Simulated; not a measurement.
# CoSbMn, PBE: a self-consistent calculation at fixed positions

Program: an electronic-structure code (development build), plane waves with its own PAW datasets. The cell is a known structure type with other elements put in, then strained and with its atoms displaced. It was generated, and needn't be a real material.

## Input

Lengths are in Å, energies in eV and positions fractional. Keys for the starting density, mixing and convergence are left out.

```yaml
crystal:
  lattice:
    - [0.001999, 2.931757, 3.064641]
    - [2.910241, -0.055405, 3.122046]
    - [2.811061, 2.889981, 0.043775]
  atoms:
    - { symbol: Co, position: [0.284432, 0.246324, 0.268795] }
    - { symbol: Sb, position: [0.511387, 0.524385, 0.478021] }
    - { symbol: Mn, position: [0.003122, 0.013082, 0.992973] }
kpoints:
  mp_grid: { grid: [5, 5, 5], shift: [0.5, 0.0, 0.0] }
magnetization:
  spin_polarized: false
scf:
  occupations: { method: fermi_dirac }
  lower_state_search: "off"
hamiltonian:
  pseudopotentials: { kind: paw }
  xc: pbe
basis:
  ecutwfc: 420
```

## Result

- Free energy: -15508.4031 eV per cell, -5169.4677 eV per atom (its zero depends on the PAW datasets)
- Energy extrapolated to zero smearing: -15508.2644 eV per cell
- Valence electrons: 47
- k-points at the start of the run: 63
- Spin: not polarised

Electrons near each atom are the smooth valence density's integral over a sphere (radii in Å: Co 1.39, Sb 1.40, Mn 1.40). The spheres may overlap, only waves up to 11 Å⁻¹ are summed, and the values aren't ionic charges.

| Atom | Electrons |
|---|---|
| Co 1 | 17.01 |
| Sb 2 | 13.27 |
| Mn 3 | 14.38 |

Long-wave Fourier components of the smooth valence density, as its integral over the cell times exp(-iG·r), in electrons:

| h k l | d, Å | Re | Im |
|---|---|---|---|
| 0 1 0 | 3.492 | 1.77 | -13.0 |
| 1 0 0 | 3.405 | -1.46 | -12.6 |
| 1 1 1 | 3.402 | 5.55 | 13.0 |
| 0 0 1 | 3.336 | -0.07 | -14.0 |
| 1 1 0 | 3.070 | 6.73 | -0.62 |
| 1 0 1 | 2.937 | 7.13 | 4.96 |
| 0 1 1 | 2.857 | 6.30 | 0.66 |
| 1 2 1 | 2.128 | 23.6 | -5.45 |
| 0 1 -1 | 2.126 | 23.9 | -1.39 |
| 2 1 1 | 2.119 | 22.7 | -6.64 |
| 1 -1 0 | 2.083 | 23.5 | -1.35 |
| 1 0 -1 | 2.057 | 23.3 | -2.71 |
| 1 1 2 | 2.015 | 22.1 | -3.79 |
| 1 2 0 | 1.857 | 3.35 | 9.41 |

This state isn't known to be the ground state.
